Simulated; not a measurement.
# O8S2Li2K2, PBE: a self-consistent calculation at fixed positions

Program: an electronic-structure code (development build), plane waves with its own PAW datasets. The cell is strained, with displaced atoms. It was generated, and needn't be a real material.

## Input

Lengths are in Å, energies in eV and positions fractional. Keys for the starting density, mixing and convergence are left out.

```yaml
crystal:
  lattice:
    - [5.268375, 0.076617, 0.053935]
    - [-2.567836, 4.473506, -0.044092]
    - [0.090561, -0.033202, 8.804006]
  atoms:
    - { symbol: O, position: [0.597739, 0.944354, 0.952135] }
    - { symbol: O, position: [0.658655, 0.60173, 0.449366] }
    - { symbol: O, position: [0.060691, 0.650222, 0.951034] }
    - { symbol: O, position: [0.404616, 0.063831, 0.453482] }
    - { symbol: O, position: [0.34442, 0.398501, 0.950533] }
    - { symbol: O, position: [0.94448, 0.35025, 0.453169] }
    - { symbol: S, position: [0.335025, 0.668545, 0.898926] }
    - { symbol: S, position: [0.66906, 0.336126, 0.401365] }
    - { symbol: Li, position: [0.341575, 0.671958, 0.518657] }
    - { symbol: Li, position: [0.659336, 0.325367, 0.013075] }
    - { symbol: K, position: [0.005078, 0.00741, 0.19195] }
    - { symbol: K, position: [0.001073, 0.990978, 0.695388] }
    - { symbol: O, position: [0.345415, 0.665765, 0.729217] }
    - { symbol: O, position: [0.67209, 0.333605, 0.23086] }
kpoints:
  mp_grid: { grid: [4, 4, 2], shift: [0.0, 0.5, 0.5] }
magnetization:
  spin_polarized: false
scf:
  occupations: { method: fermi_dirac }
  lower_state_search: "off"
hamiltonian:
  pseudopotentials: { kind: paw }
  xc: pbe
basis:
  ecutwfc: 420
```

## Result

- Free energy: -9835.1881 eV per cell, -702.5134 eV per atom (its zero depends on the PAW datasets)
- Energy extrapolated to zero smearing: -9835.1881 eV per cell
- Valence electrons: 84
- k-points at the start of the run: 16
- Spin: not polarised

Electrons near each atom are the smooth valence density's integral over a sphere (radii in Å: O 0.95, S 1.32, Li 1.40, K 1.40). The spheres may overlap, only waves up to 11 Å⁻¹ are summed, and the values aren't ionic charges.

| Atom | Electrons |
|---|---|
| O 1 | 5.92 |
| O 2 | 5.99 |
| O 3 | 5.96 |
| O 4 | 5.93 |
| O 5 | 5.93 |
| O 6 | 5.92 |
| S 7 | 9.98 |
| S 8 | 10.06 |
| Li 9 | 3.57 |
| Li 10 | 3.56 |
| K 11 | 7.81 |
| K 12 | 7.81 |
| O 13 | 5.95 |
| O 14 | 5.93 |

Long-wave Fourier components of the smooth valence density, as the integral over the cell of the density times exp(-iG·r), in electrons:

| h k l | d, Å | Re | Im |
|---|---|---|---|
| 0 0 1 | 8.802 | 0.04 | 0.28 |
| 1 0 0 | 4.607 | -3.12 | 0.07 |
| 0 1 0 | 4.510 | -2.87 | -0.17 |
| 1 -1 0 | 4.491 | -2.62 | -0.07 |
| 0 0 2 | 4.401 | 12.6 | 13.1 |
| 1 0 1 | 4.105 | 14.7 | -6.79 |
| 1 0 -1 | 4.058 | -14.5 | -5.67 |
| 1 -1 1 | 4.036 | -14.4 | 6.55 |
| 0 1 -1 | 4.027 | 15.4 | 5.21 |
| 0 1 1 | 4.001 | -14.6 | 5.35 |
| 1 -1 -1 | 3.966 | 14.1 | 5.79 |
| 1 0 2 | 3.205 | -9.84 | -10.1 |
| 1 -1 2 | 3.178 | -9.80 | -9.97 |
| 0 1 -2 | 3.163 | -9.46 | 9.90 |

This state isn't known to be the ground state.
